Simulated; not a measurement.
# Zn18O18, PBE +U: a self-consistent calculation at fixed positions

Program: an electronic-structure code (development build), plane waves with its own PAW datasets. The cell is a crystal's, with a point defect. It was generated, and needn't be a real material.

## Input

Lengths are in Å, energies in eV and positions fractional. Keys for the starting density, mixing and convergence are left out.

```yaml
crystal:
  lattice:
    - [9.71770065, 0.0, 0.0]
    - [-4.85885033, 8.41577563, 0.0]
    - [0.0, 0.0, 5.23136219]
  atoms:
    - { symbol: Zn, position: [0.111111111, 0.888888889, 0.0] }
    - { symbol: Zn, position: [0.111111111, 0.222222222, 0.0] }
    - { symbol: Zn, position: [0.124374076, 0.562187038, 0.007221684] }
    - { symbol: Zn, position: [0.444444444, 0.888888889, 0.0] }
    - { symbol: Zn, position: [0.444444444, 0.222222222, 0.0] }
    - { symbol: Zn, position: [0.444444444, 0.555555556, 0.0] }
    - { symbol: Zn, position: [0.777777778, 0.888888889, 0.0] }
    - { symbol: Zn, position: [0.771146296, 0.208959258, 0.007221684] }
    - { symbol: Zn, position: [0.771146296, 0.562187038, 0.007221684] }
    - { symbol: Zn, position: [0.222222222, 0.777777778, 0.5] }
    - { symbol: Zn, position: [0.222222222, 0.111111111, 0.5] }
    - { symbol: Zn, position: [0.222222222, 0.444444444, 0.5] }
    - { symbol: Zn, position: [0.555555556, 0.777777778, 0.5] }
    - { symbol: Zn, position: [0.555555556, 0.111111111, 0.5] }
    - { symbol: Zn, position: [0.555555556, 0.444444444, 0.5] }
    - { symbol: Zn, position: [0.888888889, 0.777777778, 0.5] }
    - { symbol: Zn, position: [0.888888889, 0.111111111, 0.5] }
    - { symbol: Zn, position: [0.888888889, 0.444444444, 0.477474632] }
    - { symbol: O, position: [0.111111111, 0.888888889, 0.379] }
    - { symbol: O, position: [0.111111111, 0.222222222, 0.379] }
    - { symbol: O, position: [0.111111111, 0.555555556, 0.379] }
    - { symbol: O, position: [0.444444444, 0.888888889, 0.379] }
    - { symbol: O, position: [0.444444444, 0.222222222, 0.379] }
    - { symbol: O, position: [0.444444444, 0.555555556, 0.379] }
    - { symbol: O, position: [0.777777778, 0.888888889, 0.379] }
    - { symbol: O, position: [0.777777778, 0.222222222, 0.379] }
    - { symbol: O, position: [0.777777778, 0.555555556, 0.379] }
    - { symbol: O, position: [0.222222222, 0.777777778, 0.879] }
    - { symbol: O, position: [0.222222222, 0.111111111, 0.879] }
    - { symbol: O, position: [0.222222222, 0.444444444, 0.879] }
    - { symbol: O, position: [0.555555556, 0.777777778, 0.879] }
    - { symbol: O, position: [0.555555556, 0.111111111, 0.879] }
    - { symbol: O, position: [0.555555556, 0.444444444, 0.879] }
    - { symbol: O, position: [0.888888889, 0.777777778, 0.879] }
    - { symbol: O, position: [0.888888889, 0.111111111, 0.879] }
    - { symbol: O, position: [0.888888889, 0.444444444, 0.879], spin: 1.0 }
kpoints:
  mp_grid: { grid: [2, 2, 4], shift: [0.0, 0.0, 0.0] }
magnetization:
  spin_polarized: true
scf:
  occupations: { method: fermi_dirac, width: 0.0146 }
hamiltonian:
  pseudopotentials: { kind: paw }
  xc: pbe
  hubbard:
    projectors: all-electron-ortho-atomic
    sites: [{ species: O, l: p, u_eff: 7.84 }]
basis:
  ecutwfc: 420
total_charge: 1
```

## Result

- Free energy: -69933.1621 eV per cell, -1942.5878 eV per atom (its zero depends on the PAW datasets)
- Energy extrapolated to zero smearing: -69933.1621 eV per cell
- Valence electrons: 323
- k-points at the start of the run: 12 (the crystal's symmetry wasn't imposed)
- Spin: collinear

Electrons near each atom are the smooth valence density's integral over a sphere (radii in Å: Zn 1.40, O 0.95). The spheres may overlap, only waves up to 11 Å⁻¹ are summed, and the values aren't ionic charges. The spin moments are the program's own, from other spheres that don't overlap.

| Atom | Electrons | Spin moment, μB |
|---|---|---|
| Zn 1 | 11.76 | 0.00 |
| Zn 2 | 11.76 | 0.00 |
| Zn 3 | 11.76 | 0.02 |
| Zn 4 | 11.76 | 0.00 |
| Zn 5 | 11.76 | 0.00 |
| Zn 6 | 11.76 | 0.00 |
| Zn 7 | 11.76 | 0.00 |
| Zn 8 | 11.73 | 0.04 |
| Zn 9 | 11.76 | 0.02 |
| Zn 10 | 11.76 | 0.00 |
| Zn 11 | 11.76 | 0.00 |
| Zn 12 | 11.76 | 0.00 |
| Zn 13 | 11.76 | 0.00 |
| Zn 14 | 11.76 | 0.00 |
| Zn 15 | 11.76 | 0.00 |
| Zn 16 | 11.76 | 0.00 |
| Zn 17 | 11.76 | 0.00 |
| Zn 18 | 11.77 | 0.01 |
| O 19 | 5.82 | 0.00 |
| O 20 | 5.82 | 0.00 |
| O 21 | 5.83 | 0.00 |
| O 22 | 5.82 | 0.00 |
| O 23 | 5.82 | 0.00 |
| O 24 | 5.82 | 0.00 |
| O 25 | 5.82 | 0.00 |
| O 26 | 5.83 | 0.01 |
| O 27 | 5.83 | 0.00 |
| O 28 | 5.82 | 0.01 |
| O 29 | 5.82 | 0.00 |
| O 30 | 5.83 | 0.00 |
| O 31 | 5.81 | 0.00 |
| O 32 | 5.82 | 0.02 |
| O 33 | 5.83 | 0.00 |
| O 34 | 5.82 | 0.01 |
| O 35 | 5.82 | 0.02 |
| O 36 | 5.54 | 0.71 |

Long-wave Fourier components of the smooth valence density, as its integral over the cell times exp(-iG·r), in electrons:

| h k l | d, Å | Re | Im |
|---|---|---|---|
| 1 -1 0 | 8.416 | 1.50 | 1.13 |
| 0 1 0 | 8.416 | 1.45 | 1.14 |
| 1 0 0 | 8.416 | -1.73 | -0.74 |
| 0 0 1 | 5.231 | -0.21 | -3.05 |
| 1 -2 0 | 4.859 | -2.28 | 0.01 |
| 2 -1 0 | 4.859 | 1.18 | 2.04 |
| 1 1 0 | 4.859 | 1.14 | 1.98 |
| 1 -1 1 | 4.443 | 0.58 | 3.13 |
| 1 -1 -1 | 4.443 | 1.85 | -1.20 |
| 0 1 1 | 4.443 | 0.55 | 3.10 |
| 0 1 -1 | 4.443 | 1.81 | -1.18 |
| 1 0 1 | 4.443 | 0.12 | -2.20 |
| 1 0 -1 | 4.443 | -3.01 | 1.07 |
| 2 -2 0 | 4.208 | -0.71 | -2.75 |

This state isn't known to be the ground state.
